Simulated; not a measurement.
# Cs2Br2F8, PBE with spin-orbit coupling: a self-consistent calculation at fixed positions

Program: an electronic-structure code (development build), plane waves with its own PAW datasets. The cell matches entry 1557209 of the Crystallography Open Database, at 0.987 times its volume per atom.

## Input

Lengths are in Å, energies in eV and positions fractional. Keys for the starting density, mixing and convergence are left out.

```yaml
crystal:
  lattice:
    - [0.0, 6.75977, 0.0]
    - [5.483788, 0.0, 0.0]
    - [2.741894, 3.379885, -6.102213]
  atoms:
    - { symbol: Cs, position: [0.21714, 0.21714, 0.56572] }
    - { symbol: Cs, position: [0.78286, 0.78286, 0.43428] }
    - { symbol: Br, position: [0.5, 0.0, 0.0] }
    - { symbol: Br, position: [0.0, 0.5, 0.0] }
    - { symbol: F, position: [0.34482, 0.84482, 0.31036] }
    - { symbol: F, position: [0.65518, 0.15518, 0.68964] }
    - { symbol: F, position: [0.30439, 0.611, 0.778] }
    - { symbol: F, position: [0.91761, 0.611, 0.778] }
    - { symbol: F, position: [0.69561, 0.389, 0.222] }
    - { symbol: F, position: [0.08239, 0.389, 0.222] }
    - { symbol: F, position: [0.7777, 0.0, 0.0] }
    - { symbol: F, position: [0.2223, 0.0, 0.0] }
kpoints:
  mp_grid: { grid: [3, 4, 3], shift: [0.0, 0.5, 0.0] }
magnetization:
  noncollinear: true
  spin_orbit: true
scf:
  occupations: { method: fermi_dirac }
hamiltonian:
  pseudopotentials: { kind: paw_fr }
  xc: pbe
basis:
  ecutwfc: 420
```

## Result

- Free energy: -23381.5347 eV per cell, -1948.4612 eV per atom (its zero depends on the PAW datasets)
- Energy extrapolated to zero smearing: -23381.5347 eV per cell
- Valence electrons: 88
- k-points at the start of the run: 12
- Spin: spinor wavefunctions, with every site's spin moment under 0.01 μB

Electrons near each atom are the smooth valence density's integral over a sphere (radii in Å: Cs 1.40, Br 1.40, F 0.96). The spheres may overlap, only waves up to 11 Å⁻¹ are summed, and the values aren't ionic charges.

| Atom | Electrons |
|---|---|
| Cs 1 | 6.70 |
| Cs 2 | 6.70 |
| Br 3 | 6.76 |
| Br 4 | 6.80 |
| F 5 | 6.68 |
| F 6 | 6.68 |
| F 7 | 6.69 |
| F 8 | 6.69 |
| F 9 | 6.69 |
| F 10 | 6.69 |
| F 11 | 6.69 |
| F 12 | 6.69 |

Long-wave Fourier components of the smooth valence density, as its integral over the cell times exp(-iG·r), in electrons:

| h k l | d, Å | Re | Im |
|---|---|---|---|
| 0 0 1 | 6.102 | 11.6 | 0.00 |
| 1 0 0 | 5.913 | 4.59 | 0.00 |
| 1 0 1 | 5.913 | 4.59 | 0.00 |
| 0 1 0 | 5.002 | 2.73 | 0.00 |
| 0 1 1 | 5.002 | 2.73 | 0.00 |
| 1 1 1 | 4.259 | -17.1 | 0.00 |
| 1 -1 0 | 4.259 | -17.1 | 0.00 |
| 1 1 0 | 3.492 | -8.66 | 0.00 |
| 1 -1 1 | 3.492 | -8.66 | 0.00 |
| 1 1 2 | 3.492 | -8.66 | 0.00 |
| 1 -1 -1 | 3.492 | -8.66 | 0.00 |
| 1 0 2 | 3.486 | 4.82 | 0.00 |
| 1 0 -1 | 3.486 | 4.82 | 0.00 |
| 2 0 1 | 3.380 | -2.96 | 0.00 |

This state isn't known to be the ground state.
